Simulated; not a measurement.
# Pd7Sn2Cs4, PBE: a self-consistent calculation at fixed positions

Program: an electronic-structure code (development build), plane waves with its own PAW datasets. The cell is a known structure type with other elements put in, then strained and with its atoms displaced. It was generated, and needn't be a real material.

## Input

Lengths are in Å, energies in eV and positions fractional. Keys for the starting density, mixing and convergence are left out.

```yaml
crystal:
  lattice:
    - [6.70991, -0.024427, 0.029297]
    - [-3.376109, 5.75622, -0.075043]
    - [-3.320294, 1.827589, 9.689339]
  atoms:
    - { symbol: Pd, position: [0.782374, 0.18625, 0.772841] }
    - { symbol: Pd, position: [0.77464, 0.805375, 0.77084] }
    - { symbol: Pd, position: [0.192935, 0.204779, 0.762344] }
    - { symbol: Pd, position: [0.219092, 0.781962, 0.232285] }
    - { symbol: Pd, position: [0.8173, 0.795883, 0.22826] }
    - { symbol: Pd, position: [0.205757, 0.194856, 0.222998] }
    - { symbol: Pd, position: [0.017338, 0.003599, 0.994072] }
    - { symbol: Sn, position: [0.440747, 0.549789, 0.345826] }
    - { symbol: Sn, position: [0.553255, 0.449744, 0.652364] }
    - { symbol: Cs, position: [0.202389, 0.821544, 0.556521] }
    - { symbol: Cs, position: [0.822844, 0.193011, 0.438773] }
    - { symbol: Cs, position: [0.31009, 0.682361, 0.938299] }
    - { symbol: Cs, position: [0.678487, 0.316892, 0.049233] }
kpoints:
  mp_grid: { grid: [3, 3, 2], shift: [0.0, 0.5, 0.5] }
magnetization:
  spin_polarized: false
scf:
  occupations: { method: fermi_dirac }
  lower_state_search: "off"
hamiltonian:
  pseudopotentials: { kind: paw }
  xc: pbe
basis:
  ecutwfc: 420
```

## Result

- Free energy: -83542.2560 eV per cell, -6426.3274 eV per atom (its zero depends on the PAW datasets)
- Energy extrapolated to zero smearing: -83542.1321 eV per cell
- Valence electrons: 190
- k-points at the start of the run: 9
- Spin: not polarised

Electrons near each atom are the smooth valence density's integral over a sphere (radii in Å: Pd 1.40, Sn 1.40, Cs 1.40). The spheres may overlap, only waves up to 11 Å⁻¹ are summed, and the values aren't ionic charges.

| Atom | Electrons |
|---|---|
| Pd 1 | 17.25 |
| Pd 2 | 17.32 |
| Pd 3 | 17.26 |
| Pd 4 | 17.25 |
| Pd 5 | 17.21 |
| Pd 6 | 17.26 |
| Pd 7 | 17.23 |
| Sn 8 | 12.38 |
| Sn 9 | 12.36 |
| Cs 10 | 6.70 |
| Cs 11 | 6.70 |
| Cs 12 | 6.69 |
| Cs 13 | 6.69 |

Long-wave Fourier components of the smooth valence density, as its integral over the cell times exp(-iG·r), in electrons:

| h k l | d, Å | Re | Im |
|---|---|---|---|
| 0 0 1 | 9.722 | 15.6 | 1.06 |
| 1 -1 -1 | 5.680 | 20.6 | -3.49 |
| 1 0 0 | 5.662 | 18.4 | -2.70 |
| 0 1 0 | 5.657 | 22.4 | 0.28 |
| 1 -1 0 | 5.432 | 51.5 | 2.85 |
| 1 0 -1 | 5.375 | 52.5 | 2.16 |
| 0 1 1 | 5.306 | 50.7 | 3.16 |
| 0 0 2 | 4.861 | -63.4 | 0.04 |
| 0 1 -1 | 4.558 | -5.27 | -3.70 |
| 1 0 1 | 4.521 | -7.79 | -2.70 |
| 1 -1 -2 | 4.506 | -5.97 | -2.47 |
| 1 -1 1 | 4.154 | -0.20 | 0.62 |
| 1 0 -2 | 4.110 | 1.83 | -1.56 |
| 0 1 2 | 4.051 | -5.29 | -0.94 |

This state isn't known to be the ground state.
